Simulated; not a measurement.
# Cr4F12, PBE: a self-consistent calculation at fixed positions

Program: an electronic-structure code (development build), plane waves with its own PAW datasets. The cell matches entry 2102658 of the Crystallography Open Database, at 0.974 times its volume per atom.

## Input

Lengths are in Å, energies in eV and positions fractional. Keys for the starting density, mixing and convergence are left out.

```yaml
crystal:
  lattice:
    - [0.0, 2.65433211, 8.70418644]
    - [4.5974484, 0.0, 0.0]
    - [0.0, -2.65434202, 4.35209322]
  atoms:
    - { symbol: Cr, position: [0.0, 0.0, 0.0] }
    - { symbol: Cr, position: [0.5, 0.5, 0.0] }
    - { symbol: Cr, position: [0.0, 0.5, 0.5] }
    - { symbol: Cr, position: [0.5, 0.0, 0.5] }
    - { symbol: F, position: [0.25, 0.66, 0.25] }
    - { symbol: F, position: [0.75, 0.16, 0.25] }
    - { symbol: F, position: [0.08, 0.17, 0.59] }
    - { symbol: F, position: [0.58, 0.67, 0.59] }
    - { symbol: F, position: [0.42, 0.17, 0.91] }
    - { symbol: F, position: [0.92, 0.67, 0.91] }
    - { symbol: F, position: [0.25, 0.84, 0.75] }
    - { symbol: F, position: [0.75, 0.34, 0.75] }
    - { symbol: F, position: [0.42, 0.33, 0.41] }
    - { symbol: F, position: [0.92, 0.83, 0.41] }
    - { symbol: F, position: [0.08, 0.33, 0.09] }
    - { symbol: F, position: [0.58, 0.83, 0.09] }
kpoints:
  mp_grid: { grid: [3, 4, 5], shift: [0.0, 0.0, 0.0] }
magnetization:
  spin_polarized: true
scf:
  occupations: { method: fermi_dirac }
hamiltonian:
  pseudopotentials: { kind: paw }
  xc: pbe
basis:
  ecutwfc: 420
```

## Result

- Free energy: -23218.9102 eV per cell, -1451.1819 eV per atom (its zero depends on the PAW datasets)
- Energy extrapolated to zero smearing: -23218.9101 eV per cell
- Valence electrons: 140
- k-points at the start of the run: 31 (the crystal's symmetry wasn't imposed)
- Spin: collinear
- Total spin moment of the cell: about 0.0 μB

Electrons near each atom are the smooth valence density's integral over a sphere (radii in Å: Cr 1.40, F 0.96). The spheres may overlap, only waves up to 11 Å⁻¹ are summed, and the values aren't ionic charges. The spin moments are the program's own, from other spheres that don't overlap.

| Atom | Electrons | Spin moment, μB |
|---|---|---|
| Cr 1 | 14.78 | 2.27 |
| Cr 2 | 14.78 | -2.27 |
| Cr 3 | 14.78 | -2.27 |
| Cr 4 | 14.78 | 2.27 |
| F 5 | 6.79 | -0.04 |
| F 6 | 6.79 | 0.04 |
| F 7 | 6.79 | 0.00 |
| F 8 | 6.79 | 0.00 |
| F 9 | 6.79 | 0.00 |
| F 10 | 6.79 | 0.00 |
| F 11 | 6.79 | 0.04 |
| F 12 | 6.79 | -0.04 |
| F 13 | 6.79 | 0.00 |
| F 14 | 6.79 | 0.00 |
| F 15 | 6.79 | 0.00 |
| F 16 | 6.79 | 0.00 |

Long-wave Fourier components of the smooth valence density, as its integral over the cell times exp(-iG·r), in electrons:

| h k l | d, Å | Re | Im |
|---|---|---|---|
| 1 1 1 | 3.399 | 41.2 | 0.00 |
| 1 -1 1 | 3.399 | 41.2 | 0.00 |
| 2 0 0 | 3.399 | 41.2 | 0.00 |
| 2 0 2 | 2.524 | 31.3 | 0.00 |
| 3 1 1 | 2.524 | 31.3 | 0.00 |
| 3 -1 1 | 2.524 | 31.3 | 0.00 |
| 1 1 -1 | 2.299 | 3.18 | 0.00 |
| 1 -1 -1 | 2.299 | 3.18 | 0.00 |
| 0 2 0 | 2.299 | 3.16 | 0.00 |
| 4 0 2 | 2.176 | -23.2 | 0.00 |
| 1 1 2 | 2.033 | -42.2 | 0.00 |
| 1 -1 2 | 2.033 | 42.2 | 0.00 |
| 2 2 1 | 2.033 | 42.2 | 0.00 |
| 2 -2 1 | 2.033 | -42.2 | 0.00 |

This state isn't known to be the ground state.
